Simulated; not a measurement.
# MoN6OsSr2, r2SCAN: a self-consistent calculation at fixed positions

Program: an electronic-structure code (development build), plane waves with its own PAW datasets. The cell is a known structure type with other elements put in, at an estimated volume. It was generated, and needn't be a real material.

## Input

Lengths are in Å, energies in eV and positions fractional. Keys for the starting density, mixing and convergence are left out.

```yaml
crystal:
  lattice:
    - [0.0, 4.02264, 4.02264]
    - [4.02264, 0.0, 4.02264]
    - [4.02264, 4.02264, 0.0]
  atoms:
    - { symbol: Mo, position: [0.0, 0.0, 0.0] }
    - { symbol: "N", position: [0.75, 0.25, 0.25] }
    - { symbol: "N", position: [0.25, 0.75, 0.25] }
    - { symbol: "N", position: [0.25, 0.75, 0.75] }
    - { symbol: "N", position: [0.75, 0.25, 0.75] }
    - { symbol: "N", position: [0.25, 0.25, 0.75] }
    - { symbol: "N", position: [0.75, 0.75, 0.25] }
    - { symbol: Os, position: [0.5, 0.5, 0.5] }
    - { symbol: Sr, position: [0.25, 0.25, 0.25] }
    - { symbol: Sr, position: [0.75, 0.75, 0.75] }
kpoints:
  mp_grid: { grid: [4, 4, 4], shift: [0.0, 0.0, 0.0] }
magnetization:
  spin_polarized: false
scf:
  occupations: { method: fermi_dirac }
  lower_state_search: "off"
hamiltonian:
  pseudopotentials: { kind: paw }
  xc: r2scan
basis:
  ecutwfc: 500
```

## Result

- Free energy: -25787.7189 eV per cell, -2578.7719 eV per atom (its zero depends on the PAW datasets)
- Energy extrapolated to zero smearing: -25787.6144 eV per cell
- Valence electrons: 80
- k-points at the start of the run: 8
- Spin: not polarised

Electrons near each atom are the smooth valence density's integral over a sphere (radii in Å: Mo 1.40, N 1.02, Os 1.40, Sr 1.40). The spheres may overlap, only waves up to 11 Å⁻¹ are summed, and the values aren't ionic charges.

| Atom | Electrons |
|---|---|
| Mo 1 | 13.32 |
| N 2 | 4.88 |
| N 3 | 4.88 |
| N 4 | 4.88 |
| N 5 | 4.88 |
| N 6 | 4.88 |
| N 7 | 4.88 |
| Os 8 | 15.39 |
| Sr 9 | 8.06 |
| Sr 10 | 8.06 |

Long-wave Fourier components of the smooth valence density, as its integral over the cell times exp(-iG·r), in electrons:

| h k l | d, Å | Re | Im |
|---|---|---|---|
| 0 0 1 | 4.645 | -1.67 | 0.00 |
| 0 1 0 | 4.645 | -1.67 | 0.00 |
| 1 0 0 | 4.645 | -1.67 | 0.00 |
| 1 1 1 | 4.645 | -1.67 | 0.00 |
| 0 1 1 | 4.023 | 16.7 | 0.00 |
| 1 0 1 | 4.023 | 16.7 | 0.00 |
| 1 1 0 | 4.023 | 16.7 | 0.00 |
| 0 1 -1 | 2.844 | 17.6 | 0.00 |
| 1 0 -1 | 2.844 | 17.6 | 0.00 |
| 1 1 2 | 2.844 | 17.6 | 0.00 |
| 1 -1 0 | 2.844 | 17.6 | 0.00 |
| 1 2 1 | 2.844 | 17.6 | 0.00 |
| 2 1 1 | 2.844 | 17.6 | 0.00 |
| 0 1 2 | 2.426 | -1.07 | 0.00 |

This state isn't known to be the ground state.
